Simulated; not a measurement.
# MoF3, PBEsol with spin-orbit coupling: a self-consistent calculation at fixed positions

Program: an electronic-structure code (development build), plane waves with its own PAW datasets. The cell is a crystal's, with a point defect. It was generated, and needn't be a real material.

## Input

Lengths are in Å, energies in eV and positions fractional. Keys for the starting density, mixing and convergence are left out.

```yaml
crystal:
  lattice:
    - [3.836763, -0.001611, -0.071183]
    - [-0.001611, 3.859787, -0.090009]
    - [-0.071183, -0.090009, 3.811615]
  atoms:
    - { symbol: Mo, position: [0.485446, 0.995144, 0.021694], spin: 2, spin_axis: [-0.01867, -0.0236, 0.99955] }
    - { symbol: F, position: [0.997395, 0.482379, 0.993554] }
    - { symbol: F, position: [0.991774, 0.040123, 0.479061] }
    - { symbol: F, position: [0.995672, 0.993227, 0.98562] }
kpoints:
  mp_grid: { grid: [5, 5, 5], shift: [0.0, 0.0, 0.0] }
magnetization:
  noncollinear: true
  spin_orbit: true
scf:
  occupations: { method: fermi_dirac }
hamiltonian:
  pseudopotentials: { kind: paw_fr }
  xc: pbesol
basis:
  ecutwfc: 420
```

## Result

- Free energy: -7291.2271 eV per cell, -1822.8068 eV per atom (its zero depends on the PAW datasets)
- Energy extrapolated to zero smearing: -7291.1709 eV per cell
- Valence electrons: 35
- k-points at the start of the run: 125
- Spin: spinor wavefunctions
- Total spin moment of the cell: about (-0.1, 0.8, 3.0) μB

Electrons near each atom are the smooth valence density's integral over a sphere (radii in Å: Mo 1.40, F 0.96). The spheres may overlap, only waves up to 11 Å⁻¹ are summed, and the values aren't ionic charges. The spin moments are the program's own, under a smooth weight round each atom that overlaps its neighbours', so an atom can show some of a neighbour's spin and they needn't add up to the total.

| Atom | Electrons | Spin moment (x, y, z), μB |
|---|---|---|
| Mo 1 | 12.38 | -0.14, 0.53, 2.19 |
| F 2 | 6.63 | 0.02, 0.02, 0.04 |
| F 3 | 6.64 | 0.01, 0.01, 0.03 |
| F 4 | 6.84 | 0.01, 0.05, 0.18 |

Long-wave Fourier components of the smooth valence density, as the integral over the cell of the density times exp(-iG·r), in electrons:

| h k l | d, Å | Re | Im |
|---|---|---|---|
| 0 1 0 | 3.857 | 15.0 | -1.64 |
| 1 0 0 | 3.835 | 8.99 | -0.28 |
| 0 0 1 | 3.807 | 15.0 | -1.27 |
| 0 1 -1 | 2.775 | 2.02 | 2.52 |
| 1 0 -1 | 2.753 | -1.76 | -1.63 |
| 1 -1 0 | 2.722 | -2.11 | 1.50 |
| 1 1 0 | 2.716 | -1.93 | -2.15 |
| 1 0 1 | 2.653 | -1.76 | 0.24 |
| 0 1 1 | 2.648 | 1.57 | -0.18 |
| 1 1 -1 | 2.276 | -9.60 | -0.44 |
| 1 -1 1 | 2.221 | -9.33 | -0.89 |
| 1 -1 -1 | 2.207 | -9.47 | -1.67 |
| 1 1 1 | 2.151 | -9.33 | 0.33 |
| 0 2 0 | 1.928 | 15.0 | -0.38 |

This state isn't known to be the ground state.
